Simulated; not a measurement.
# SeTh, Hartree-Fock: a self-consistent calculation at fixed positions

Program: an electronic-structure code (development build), plane waves with its own PAW datasets. The cell is a known structure type with other elements put in, then strained and with its atoms displaced. It was generated, and needn't be a real material.

## Input

Lengths are in Å, energies in eV and positions fractional. Keys for the starting density, mixing and convergence are left out.

```yaml
crystal:
  lattice:
    - [0.080515, 2.997584, 3.059918]
    - [3.04086, -0.026591, 3.167024]
    - [3.086983, 3.150813, -0.072714]
  atoms:
    - { symbol: Se, position: [0.519701, 0.474083, 0.511262] }
    - { symbol: Th, position: [0.025021, 0.983727, 0.017851] }
kpoints:
  mp_grid: { grid: [3, 3, 3], shift: [0, 0, 0] }
magnetization:
  spin_polarized: false
scf:
  occupations: { method: fermi_dirac }
hamiltonian:
  pseudopotentials: { kind: paw }
  xc: hf
basis:
  ecutwfc: 420
```

## Result

The hybrid ran on the mesh above. Its free energy and density were then corrected to a 5×5×5 mesh, by adding the change that a PBE run showed between the two meshes.

- Free energy: -18509.2995 eV per cell, -9254.6497 eV per atom (its zero depends on the PAW datasets)
- Valence electrons: 28
- k-points at the start of the run: 14
- Spin: not polarised

Electrons near each atom are the smooth valence density's integral over a sphere (radii in Å: Se 1.40, Th 1.40). The spheres may overlap, only waves up to 11 Å⁻¹ are summed, and the values aren't ionic charges.

| Atom | Electrons |
|---|---|
| Se 1 | 15.26 |
| Th 2 | 8.27 |

Long-wave Fourier components of the smooth valence density, as the integral over the cell of the density times exp(-iG·r), in electrons:

| h k l | d, Å | Re | Im |
|---|---|---|---|
| 0 0 1 | 3.666 | -7.06 | 0.29 |
| 0 1 0 | 3.591 | -6.94 | -1.45 |
| 1 1 1 | 3.557 | -7.20 | -0.46 |
| 1 0 0 | 3.432 | -7.20 | 0.75 |
| 1 1 0 | 3.146 | 15.2 | 0.21 |
| 1 0 1 | 3.082 | 14.5 | -3.14 |
| 0 1 1 | 3.022 | 14.4 | 0.96 |
| 0 1 -1 | 2.268 | 10.3 | 2.42 |
| 1 1 2 | 2.204 | 9.97 | -1.29 |
| 1 2 1 | 2.193 | 9.98 | 1.03 |
| 1 0 -1 | 2.165 | 9.80 | -0.51 |
| 2 1 1 | 2.140 | 9.49 | -1.71 |
| 1 -1 0 | 2.114 | 9.16 | -2.66 |
| 1 1 -1 | 1.918 | -6.52 | -0.74 |

This state isn't known to be the ground state.
